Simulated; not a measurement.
# Se4Ga2Cd, a composed functional: a self-consistent calculation at fixed positions

Program: an electronic-structure code (development build), plane waves with its own PAW datasets. The cell is strained, with displaced atoms. It was generated, and needn't be a real material.

## Input

Lengths are in Å, energies in eV and positions fractional. Keys for the starting density, mixing and convergence are left out.

```yaml
crystal:
  lattice:
    - [-0.088374, 5.95521, -0.096593]
    - [5.866065, -0.088374, -0.064109]
    - [2.948735, 3.023654, -5.455325]
  atoms:
    - { symbol: Se, position: [0.449641, 0.397365, 0.733855] }
    - { symbol: Se, position: [0.621504, 0.122154, 0.226244] }
    - { symbol: Se, position: [0.848242, 0.885374, 0.748106] }
    - { symbol: Se, position: [0.112532, 0.610468, 0.284802] }
    - { symbol: Ga, position: [0.777084, 0.277599, 0.474065] }
    - { symbol: Ga, position: [0.516854, 0.54225, 0.98429] }
    - { symbol: Cd, position: [0.967264, 0.957551, 0.031875] }
kpoints:
  mp_grid: { grid: [4, 4, 4], shift: [0.0, 0.0, 0.5] }
magnetization:
  spin_polarized: false
scf:
  occupations: { method: cold, width: 0.0306 }
  lower_state_search: "off"
hamiltonian:
  pseudopotentials: { kind: paw }
  xc:
    exchange: { pbe: { weight: 1.0, kappa: 0.556, mu: 0.1969 } }
    correlation: pbesol
basis:
  ecutwfc: 420
```

## Result

- Free energy: -37630.3375 eV per cell, -5375.7625 eV per atom (its zero depends on the PAW datasets)
- Energy extrapolated to zero smearing: -37630.3375 eV per cell
- Valence electrons: 110
- k-points at the start of the run: 32
- Spin: not polarised

Electrons near each atom are the smooth valence density's integral over a sphere (radii in Å: Se 1.40, Ga 1.40, Cd 1.40). The spheres may overlap, only waves up to 11 Å⁻¹ are summed, and the values aren't ionic charges.

| Atom | Electrons |
|---|---|
| Se 1 | 15.07 |
| Se 2 | 15.02 |
| Se 3 | 15.25 |
| Se 4 | 15.19 |
| Ga 5 | 12.26 |
| Ga 6 | 12.24 |
| Cd 7 | 18.88 |

Long-wave Fourier components of the smooth valence density, as its integral over the cell times exp(-iG·r), in electrons:

| h k l | d, Å | Re | Im |
|---|---|---|---|
| 0 0 1 | 5.372 | 14.5 | -3.64 |
| 1 0 1 | 5.281 | -2.91 | -12.8 |
| 0 1 1 | 5.197 | 9.29 | 11.3 |
| 1 0 0 | 5.133 | 2.90 | 23.1 |
| 0 1 0 | 5.098 | 2.49 | -3.47 |
| 1 -1 0 | 4.242 | 14.7 | -0.43 |
| 1 1 1 | 4.114 | 16.4 | 9.89 |
| 1 -1 1 | 3.341 | 33.2 | 45.7 |
| 1 1 2 | 3.330 | 30.9 | -45.2 |
| 1 -1 -1 | 3.317 | 31.4 | -43.6 |
| 1 1 0 | 3.206 | 32.9 | 43.0 |
| 1 0 2 | 3.115 | 11.6 | 6.89 |
| 0 1 2 | 3.088 | -0.09 | -14.3 |
| 0 1 -1 | 3.026 | 11.8 | 15.7 |

This state isn't known to be the ground state.
